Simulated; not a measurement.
# Tm3SiMn3Ga2, PBE: a self-consistent calculation at fixed positions

Program: an electronic-structure code (development build), plane waves with its own PAW datasets. The cell is strained, with displaced atoms. It was generated, and needn't be a real material.

## Input

Lengths are in Å, energies in eV and positions fractional. Keys for the starting density, mixing and convergence are left out.

```yaml
crystal:
  lattice:
    - [3.43243, 5.957016, 0.003672]
    - [-3.428913, 5.954985, -0.001118]
    - [0.002919, 0.000899, 4.185232]
  atoms:
    - { symbol: Tm, position: [0.575154, 0.440475, 0.515085] }
    - { symbol: Tm, position: [0.442287, 0.02346, 0.48921] }
    - { symbol: Tm, position: [0.997816, 0.576243, 0.475095] }
    - { symbol: Si, position: [0.008818, 0.98872, 0.496698] }
    - { symbol: Mn, position: [0.24102, 0.753998, 0.00639] }
    - { symbol: Mn, position: [0.75721, 0.996378, 0.024723] }
    - { symbol: Mn, position: [0.002161, 0.232901, 0.994979] }
    - { symbol: Ga, position: [0.313851, 0.345774, 0.972544] }
    - { symbol: Ga, position: [0.665318, 0.656133, 0.961607] }
kpoints:
  mp_grid: { grid: [3, 3, 4], shift: [0.5, 0.5, 0.0] }
magnetization:
  spin_polarized: false
scf:
  occupations: { method: fermi_dirac }
  lower_state_search: "off"
hamiltonian:
  pseudopotentials: { kind: paw }
  xc: pbe
basis:
  ecutwfc: 420
```

## Result

- Free energy: -58631.7336 eV per cell, -6514.6371 eV per atom (its zero depends on the PAW datasets)
- Energy extrapolated to zero smearing: -58631.0228 eV per cell
- Valence electrons: 144
- k-points at the start of the run: 19
- Spin: not polarised

Electrons near each atom are the smooth valence density's integral over a sphere (radii in Å: Tm 1.40, Si 1.40, Mn 1.40, Ga 1.40). The spheres may overlap, only waves up to 11 Å⁻¹ are summed, and the values aren't ionic charges.

| Atom | Electrons |
|---|---|
| Tm 1 | 20.94 |
| Tm 2 | 20.92 |
| Tm 3 | 20.93 |
| Si 4 | 3.26 |
| Mn 5 | 14.34 |
| Mn 6 | 14.28 |
| Mn 7 | 14.32 |
| Ga 8 | 12.26 |
| Ga 9 | 12.25 |

Long-wave Fourier components of the smooth valence density, as its integral over the cell times exp(-iG·r), in electrons:

| h k l | d, Å | Re | Im |
|---|---|---|---|
| 1 1 0 | 5.956 | -11.2 | 2.66 |
| 1 0 0 | 5.947 | -9.54 | 1.30 |
| 0 1 0 | 5.944 | -11.8 | -0.37 |
| 0 0 1 | 4.185 | 0.34 | -0.06 |
| 2 1 0 | 3.438 | -3.78 | 6.54 |
| 1 2 0 | 3.436 | -13.5 | 1.94 |
| 1 -1 0 | 3.431 | -6.77 | -6.31 |
| 1 1 1 | 3.425 | 20.3 | 0.23 |
| 1 0 1 | 3.425 | 16.0 | -7.42 |
| 0 1 -1 | 3.424 | 12.2 | 5.39 |
| 1 1 -1 | 3.424 | 12.4 | -5.10 |
| 0 1 1 | 3.421 | 16.0 | -3.24 |
| 1 0 -1 | 3.420 | 16.6 | 1.85 |
| 2 2 0 | 2.978 | 20.4 | -11.0 |

This state isn't known to be the ground state.
